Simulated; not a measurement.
# YbTi2Sb2, PBE: a self-consistent calculation at fixed positions

Program: an electronic-structure code (development build), plane waves with its own PAW datasets. The cell is a known structure type with other elements put in, at an estimated volume. It was generated, and needn't be a real material.

## Input

Lengths are in Å, energies in eV and positions fractional. Keys for the starting density, mixing and convergence are left out.

```yaml
crystal:
  lattice:
    - [4.618731, 0.0, 0.0]
    - [-2.309366, 3.999942, 0.0]
    - [0.0, 0.0, 7.59813]
  atoms:
    - { symbol: Yb, position: [0.0, 0.0, 0.0] }
    - { symbol: Ti, position: [0.3333, 0.6667, 0.62] }
    - { symbol: Ti, position: [0.6667, 0.3333, 0.38] }
    - { symbol: Sb, position: [0.3333, 0.6667, 0.26] }
    - { symbol: Sb, position: [0.6667, 0.3333, 0.74] }
kpoints:
  mp_grid: { grid: [5, 5, 3], shift: [0.0, 0.0, 0.5] }
magnetization:
  spin_polarized: false
scf:
  occupations: { method: fermi_dirac }
  lower_state_search: "off"
hamiltonian:
  pseudopotentials: { kind: paw }
  xc: pbe
basis:
  ecutwfc: 420
```

## Result

- Free energy: -31765.3522 eV per cell, -6353.0704 eV per atom (its zero depends on the PAW datasets)
- Energy extrapolated to zero smearing: -31765.1952 eV per cell
- Valence electrons: 78
- k-points at the start of the run: 24
- Spin: not polarised

Electrons near each atom are the smooth valence density's integral over a sphere (radii in Å: Yb 1.40, Ti 1.40, Sb 1.40). The spheres may overlap, only waves up to 11 Å⁻¹ are summed, and the values aren't ionic charges.

| Atom | Electrons |
|---|---|
| Yb 1 | 21.92 |
| Ti 2 | 10.71 |
| Ti 3 | 10.71 |
| Sb 4 | 13.30 |
| Sb 5 | 13.30 |

Long-wave Fourier components of the smooth valence density, as its integral over the cell times exp(-iG·r), in electrons:

| h k l | d, Å | Re | Im |
|---|---|---|---|
| 0 0 1 | 7.598 | 4.56 | 0.00 |
| 1 0 0 | 4.000 | -0.83 | 0.00 |
| 0 1 0 | 4.000 | -0.83 | 0.00 |
| 1 -1 0 | 4.000 | -0.85 | 0.00 |
| 0 0 2 | 3.799 | -1.31 | 0.00 |
| 1 0 1 | 3.539 | 16.7 | 0.00 |
| 1 0 -1 | 3.539 | 32.3 | 0.00 |
| 0 1 1 | 3.539 | 32.3 | 0.00 |
| 0 1 -1 | 3.539 | 16.7 | 0.00 |
| 1 -1 1 | 3.539 | 32.3 | 0.00 |
| 1 -1 -1 | 3.539 | 16.7 | 0.00 |
| 0 1 2 | 2.755 | 33.2 | 0.00 |
| 0 1 -2 | 2.755 | 13.5 | 0.00 |
| 1 0 2 | 2.755 | 13.5 | 0.00 |

This state isn't known to be the ground state.
